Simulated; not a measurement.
# MgK2H3, PBE: a self-consistent calculation at fixed positions

Program: an electronic-structure code (development build), plane waves with its own PAW datasets. The cell is a crystal's, with a point defect. It was generated, and needn't be a real material.

## Input

Lengths are in Å, energies in eV and positions fractional. Keys for the starting density, mixing and convergence are left out.

```yaml
crystal:
  lattice:
    - [0.056691, 3.838888, -0.025335]
    - [3.973506, 0.056691, -0.06507]
    - [2.124665, 1.990449, -6.815921]
  atoms:
    - { symbol: Mg, position: [0.975542, 0.977487, 0.010185] }
    - { symbol: K, position: [0.293244, 0.386284, 0.3001] }
    - { symbol: K, position: [0.696166, 0.616011, 0.713594] }
    - { symbol: H, position: [0.808994, 0.871015, 0.302131] }
    - { symbol: H, position: [0.505461, 0.983114, 0.031141] }
    - { symbol: H, position: [0.0074, 0.533868, 0.010356] }
kpoints:
  mp_grid: { grid: [5, 5, 3], shift: [0.5, 0.0, 0.0] }
magnetization:
  spin_polarized: false
scf:
  occupations: { method: fermi_dirac, width: 0.1049 }
  lower_state_search: "off"
hamiltonian:
  pseudopotentials: { kind: paw }
  xc: pbe
total_charge: -1
basis:
  ecutwfc: 420
```

## Result

- Free energy: -5041.5320 eV per cell, -840.2553 eV per atom (its zero depends on the PAW datasets)
- Energy extrapolated to zero smearing: -5041.5229 eV per cell
- Valence electrons: 32
- k-points at the start of the run: 38
- Spin: not polarised

Electrons near each atom are the smooth valence density's integral over a sphere (radii in Å: Mg 1.40, K 1.40, H 0.66). The spheres may overlap, only waves up to 11 Å⁻¹ are summed, and the values aren't ionic charges.

| Atom | Electrons |
|---|---|
| Mg 1 | 9.27 |
| K 2 | 7.95 |
| K 3 | 7.95 |
| H 4 | 0.66 |
| H 5 | 0.70 |
| H 6 | 0.69 |

Long-wave Fourier components of the smooth valence density, as its integral over the cell times exp(-iG·r), in electrons:

| h k l | d, Å | Re | Im |
|---|---|---|---|
| 0 0 1 | 6.768 | 6.50 | -1.45 |
| 0 1 1 | 3.844 | 3.11 | 0.38 |
| 0 1 0 | 3.777 | -0.53 | 1.98 |
| 1 0 1 | 3.704 | -1.37 | 0.41 |
| 1 0 0 | 3.680 | 4.46 | 1.75 |
| 0 0 2 | 3.384 | -1.32 | -0.19 |
| 0 1 2 | 3.030 | 16.2 | -0.89 |
| 1 0 2 | 2.941 | 13.7 | -0.36 |
| 0 1 -1 | 2.934 | 14.3 | 2.38 |
| 1 0 -1 | 2.906 | 15.7 | 2.20 |
| 1 1 1 | 2.800 | 15.4 | 1.85 |
| 1 -1 0 | 2.721 | 13.9 | 0.64 |
| 1 1 2 | 2.617 | 3.95 | 1.06 |
| 1 1 0 | 2.559 | 1.12 | 2.56 |

This state isn't known to be the ground state.
